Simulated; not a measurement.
# Au5I2In, a composed functional: a self-consistent calculation at fixed positions

Program: an electronic-structure code (development build), plane waves with its own PAW datasets. The cell is a known structure type with other elements put in, then strained and with its atoms displaced. It was generated, and needn't be a real material.

## Input

Lengths are in Å, energies in eV and positions fractional. Keys for the starting density, mixing and convergence are left out.

```yaml
crystal:
  lattice:
    - [-0.096005, 4.282587, 0.016309]
    - [4.252602, -0.096005, -0.133523]
    - [2.400558, 2.05393, -10.388114]
  atoms:
    - { symbol: Au, position: [0.030154, 0.071026, 0.03316] }
    - { symbol: I, position: [0.21549, 0.161188, 0.646883] }
    - { symbol: I, position: [0.870845, 0.827172, 0.361287] }
    - { symbol: Au, position: [0.617038, 0.02204, 0.795398] }
    - { symbol: Au, position: [0.055592, 0.596909, 0.841484] }
    - { symbol: Au, position: [0.415528, 0.928393, 0.182071] }
    - { symbol: Au, position: [0.943167, 0.442846, 0.175062] }
    - { symbol: In, position: [0.509121, 0.481223, 0.992001] }
kpoints:
  mp_grid: { grid: [4, 5, 2], shift: [0.5, 0.0, 0.5] }
magnetization:
  spin_polarized: false
scf:
  occupations: { method: methfessel_paxton, width: 0.0397 }
  lower_state_search: "off"
hamiltonian:
  pseudopotentials: { kind: paw }
  xc: { exchange: r2scan, correlation: pbe }
basis:
  ecutwfc: 500
```

## Result

- Free energy: -86473.1561 eV per cell, -10809.1445 eV per atom (its zero depends on the PAW datasets)
- Energy extrapolated to zero smearing: -86473.1560 eV per cell
- Valence electrons: 142
- k-points at the start of the run: 20
- Spin: not polarised

Electrons near each atom are the smooth valence density's integral over a sphere (radii in Å: Au 1.40, I 1.40, In 1.40). The spheres may overlap, only waves up to 11 Å⁻¹ are summed, and the values aren't ionic charges.

| Atom | Electrons |
|---|---|
| Au 1 | 18.27 |
| I 2 | 15.21 |
| I 3 | 15.14 |
| Au 4 | 18.00 |
| Au 5 | 18.06 |
| Au 6 | 18.05 |
| Au 7 | 18.05 |
| In 8 | 11.76 |

Long-wave Fourier components of the smooth valence density, as its integral over the cell times exp(-iG·r), in electrons:

| h k l | d, Å | Re | Im |
|---|---|---|---|
| 0 0 1 | 10.314 | 40.6 | -2.66 |
| 0 0 2 | 5.157 | -20.8 | -6.80 |
| 0 1 1 | 4.208 | 4.39 | -2.11 |
| 1 0 0 | 4.195 | 20.3 | -2.89 |
| 1 0 1 | 4.186 | 11.6 | -8.86 |
| 0 1 0 | 4.106 | 18.1 | 0.59 |
| 0 1 2 | 3.716 | -35.2 | -16.6 |
| 1 0 -1 | 3.642 | -5.47 | 5.75 |
| 1 0 2 | 3.624 | -17.5 | -0.28 |
| 0 1 -1 | 3.514 | -17.4 | -4.89 |
| 0 0 3 | 3.438 | -9.17 | -8.71 |
| 1 -1 0 | 3.083 | -6.64 | -1.83 |
| 0 1 3 | 3.055 | 13.7 | -27.5 |
| 1 -1 -1 | 2.994 | -9.17 | 4.78 |

This state isn't known to be the ground state.
